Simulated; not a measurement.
# In2LuSi2, r2SCAN: a self-consistent calculation at fixed positions

Program: an electronic-structure code (development build), plane waves with its own PAW datasets. The cell is a known structure type with other elements put in, at an estimated volume, with no exact symmetry. It was generated, and needn't be a real material.

## Input

Lengths are in Å, energies in eV and positions fractional. Keys for the starting density, mixing and convergence are left out.

```yaml
crystal:
  lattice:
    - [4.47593488, 0.00810664, -0.0322582]
    - [-2.23094652, 3.8959841, -0.00841395]
    - [-0.05129607, -0.04506472, 7.07652407]
  atoms:
    - { symbol: In, position: [0.249686, 0.599724, 0.599259] }
    - { symbol: In, position: [0.645859, 0.317995, 0.395613] }
    - { symbol: Lu, position: [0.977426, 0.96811, 0.963922] }
    - { symbol: Si, position: [0.303636, 0.741363, 0.303836] }
    - { symbol: Si, position: [0.591831, 0.256714, 0.747342] }
kpoints:
  mp_grid: { grid: [5, 5, 3], shift: [0.0, 0.5, 0.5] }
magnetization:
  spin_polarized: false
scf:
  occupations: { method: fermi_dirac }
  lower_state_search: "off"
hamiltonian:
  pseudopotentials: { kind: paw }
  xc: r2scan
basis:
  ecutwfc: 500
```

## Result

- Free energy: -27242.8962 eV per cell, -5448.5792 eV per atom (its zero depends on the PAW datasets)
- Energy extrapolated to zero smearing: -27242.8654 eV per cell
- Valence electrons: 59
- k-points at the start of the run: 38
- Spin: not polarised

Electrons near each atom are the smooth valence density's integral over a sphere (radii in Å: In 1.40, Lu 1.40, Si 1.40). The spheres may overlap, only waves up to 11 Å⁻¹ are summed, and the values aren't ionic charges.

| Atom | Electrons |
|---|---|
| In 1 | 11.82 |
| In 2 | 11.76 |
| Lu 3 | 22.63 |
| Si 4 | 3.69 |
| Si 5 | 3.38 |

Long-wave Fourier components of the smooth valence density, as its integral over the cell times exp(-iG·r), in electrons:

| h k l | d, Å | Re | Im |
|---|---|---|---|
| 0 0 1 | 7.075 | 2.63 | 5.05 |
| 0 1 0 | 3.900 | 7.61 | 0.93 |
| 1 0 0 | 3.888 | 11.4 | 0.04 |
| 1 -1 0 | 3.876 | 6.89 | -2.79 |
| 0 0 2 | 3.538 | 18.7 | 9.39 |
| 1 0 -1 | 3.435 | 15.7 | -1.92 |
| 0 1 -1 | 3.434 | 31.1 | 2.87 |
| 1 -1 -1 | 3.408 | 31.7 | -5.09 |
| 0 1 1 | 3.397 | 20.3 | 7.33 |
| 1 -1 1 | 3.390 | 18.9 | 3.32 |
| 1 0 1 | 3.381 | 27.9 | 10.9 |
| 1 0 -2 | 2.641 | 25.7 | -1.40 |
| 0 1 -2 | 2.637 | 3.73 | -6.57 |
| 1 -1 -2 | 2.621 | 1.86 | -7.44 |

This state isn't known to be the ground state.
